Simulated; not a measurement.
# F6CdSn, PBE: a self-consistent calculation at fixed positions

Program: an electronic-structure code (development build), plane waves with its own PAW datasets. The cell is a slab in vacuum. It was generated, and needn't be a real material.

## Input

Lengths are in Å, energies in eV and positions fractional. Keys for the starting density, mixing and convergence are left out.

```yaml
crystal:
  lattice:
    - [5.601885, 0.0, 0.0]
    - [-0.003126, 5.242428, 0.0]
    - [0.0, 0.0, 21.66029275]
  atoms:
    - { symbol: F, position: [0.850031, 0.970792, 0.56945083] }
    - { symbol: F, position: [0.208851, 0.962585, 0.43054917] }
    - { symbol: F, position: [0.034775, 0.567514, 0.49837702] }
    - { symbol: F, position: [0.562718, 0.361746, 0.48863395] }
    - { symbol: F, position: [0.664623, 0.871225, 0.45090583] }
    - { symbol: F, position: [0.394994, 0.77056, 0.55904676] }
    - { symbol: Cd, position: [0.203881, 0.178221, 0.52919029] }
    - { symbol: Sn, position: [0.706838, 0.667077, 0.53039941] }
kpoints:
  mp_grid: { grid: [3, 4, 1], shift: [0.0, 0.0, 0.0] }
magnetization:
  spin_polarized: false
scf:
  occupations: { method: fermi_dirac }
hamiltonian:
  pseudopotentials: { kind: paw }
  xc: pbe
basis:
  ecutwfc: 420
efield:
  axis: 3
  dipole_correction: true
```

## Result

- Free energy: -19125.9489 eV per cell, -2390.7436 eV per atom (its zero depends on the PAW datasets)
- Energy extrapolated to zero smearing: -19125.8844 eV per cell
- Valence electrons: 76
- k-points at the start of the run: 7
- Spin: not polarised

Electrons near each atom are the smooth valence density's integral over a sphere (radii in Å: F 0.96, Cd 1.40, Sn 1.40). The spheres may overlap, only waves up to 11 Å⁻¹ are summed, and the values aren't ionic charges.

| Atom | Electrons |
|---|---|
| F 1 | 6.70 |
| F 2 | 6.46 |
| F 3 | 6.64 |
| F 4 | 6.64 |
| F 5 | 6.62 |
| F 6 | 6.71 |
| Cd 7 | 18.33 |
| Sn 8 | 12.64 |

Long-wave Fourier components of the smooth valence density, as its integral over the cell times exp(-iG·r), in electrons:

| h k l | d, Å | Re | Im |
|---|---|---|---|
| 0 0 1 | 21.660 | -72.7 | 5.83 |
| 0 0 2 | 10.830 | 63.3 | -11.0 |
| 0 0 3 | 7.220 | -49.6 | 14.9 |
| 1 0 0 | 5.602 | -0.76 | -4.03 |
| 1 0 1 | 5.423 | 0.15 | 4.60 |
| 1 0 -1 | 5.423 | 1.40 | 3.08 |
| 0 0 4 | 5.415 | 34.0 | -17.3 |
| 0 1 0 | 5.242 | 10.1 | 5.98 |
| 0 1 1 | 5.095 | -8.68 | -5.41 |
| 0 1 -1 | 5.095 | -8.38 | -4.78 |
| 1 0 2 | 4.976 | -0.10 | -4.81 |
| 1 0 -2 | 4.976 | -1.46 | -1.86 |
| 0 1 2 | 4.719 | 4.39 | 3.19 |
| 0 1 -2 | 4.719 | 4.12 | 2.08 |

This state isn't known to be the ground state.
